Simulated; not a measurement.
# Nb4Cr4N4, a composed functional: a self-consistent calculation at fixed positions

Program: an electronic-structure code (development build), plane waves with its own PAW datasets. The cell is a slab in vacuum. It was generated, and needn't be a real material.

## Input

Lengths are in Å, energies in eV and positions fractional. Keys for the starting density, mixing and convergence are left out.

```yaml
crystal:
  lattice:
    - [4.204264, 0.0, 0.0]
    - [-0.026251, -6.876634, 0.0]
    - [0.0, 0.0, 19.49722186]
  atoms:
    - { symbol: Nb, position: [0.035952, 0.658667, 0.54487548] }
    - { symbol: Nb, position: [0.481287, 0.688161, 0.44198251] }
    - { symbol: Nb, position: [0.003841, 0.334991, 0.44417321] }
    - { symbol: Nb, position: [0.488026, 0.298742, 0.56133898] }
    - { symbol: Cr, position: [0.99056, 0.914379, 0.45555926] }
    - { symbol: Cr, position: [0.446696, 0.909191, 0.55291422] }
    - { symbol: Cr, position: [0.950247, 0.04421, 0.56404045] }
    - { symbol: Cr, position: [0.548978, 0.098329, 0.43595955] }
    - { symbol: "N", position: [0.968129, 0.616603, 0.44084213] }
    - { symbol: "N", position: [0.505251, 0.606686, 0.54332619] }
    - { symbol: "N", position: [0.96758, 0.331231, 0.5450637] }
    - { symbol: "N", position: [0.484519, 0.37816, 0.44410752] }
kpoints:
  mp_grid: { grid: [4, 3, 1], shift: [0.0, 0.5, 0.0] }
magnetization:
  spin_polarized: false
scf:
  occupations: { method: fermi_dirac }
  lower_state_search: "off"
hamiltonian:
  pseudopotentials: { kind: paw }
  xc: { exchange: r2scan, correlation: pbesol }
efield:
  axis: 3
  dipole_correction: true
  amplitude: -0.064
basis:
  ecutwfc: 500
```

## Result

- Free energy: -33369.1897 eV per cell, -2780.7658 eV per atom (its zero depends on the PAW datasets)
- Energy extrapolated to zero smearing: -33369.0152 eV per cell
- Valence electrons: 128
- k-points at the start of the run: 7
- Spin: not polarised

Electrons near each atom are the smooth valence density's integral over a sphere (radii in Å: Nb 1.40, Cr 1.40, N 1.02). The spheres may overlap, only waves up to 11 Å⁻¹ are summed, and the values aren't ionic charges.

| Atom | Electrons |
|---|---|
| Nb 1 | 11.92 |
| Nb 2 | 11.79 |
| Nb 3 | 12.01 |
| Nb 4 | 11.54 |
| Cr 5 | 14.05 |
| Cr 6 | 13.95 |
| Cr 7 | 13.96 |
| Cr 8 | 13.82 |
| N 9 | 5.23 |
| N 10 | 5.16 |
| N 11 | 5.18 |
| N 12 | 5.12 |

Long-wave Fourier components of the smooth valence density, as the integral over the cell of the density times exp(-iG·r), in electrons:

| h k l | d, Å | Re | Im |
|---|---|---|---|
| 0 0 1 | 19.497 | -119 | -0.65 |
| 0 0 2 | 9.749 | 93.1 | 1.10 |
| 0 1 0 | 6.877 | 12.9 | 0.85 |
| 0 0 3 | 6.499 | -57.6 | -1.17 |
| 0 1 1 | 6.485 | -11.5 | 1.12 |
| 0 1 -1 | 6.485 | -11.7 | -3.95 |
| 0 1 2 | 5.619 | 8.31 | -1.47 |
| 0 1 -2 | 5.619 | 8.39 | 7.20 |
| 0 0 4 | 4.874 | 19.8 | 0.80 |
| 0 1 3 | 4.723 | -4.13 | 0.23 |
| 0 1 -3 | 4.723 | -3.59 | -9.59 |
| 1 0 0 | 4.204 | 0.42 | 1.25 |
| 1 0 1 | 4.110 | 0.80 | -0.17 |
| 1 0 -1 | 4.110 | -2.47 | -1.89 |

This state isn't known to be the ground state. Spin polarisation was switched off, and a magnetic state may lie much lower.
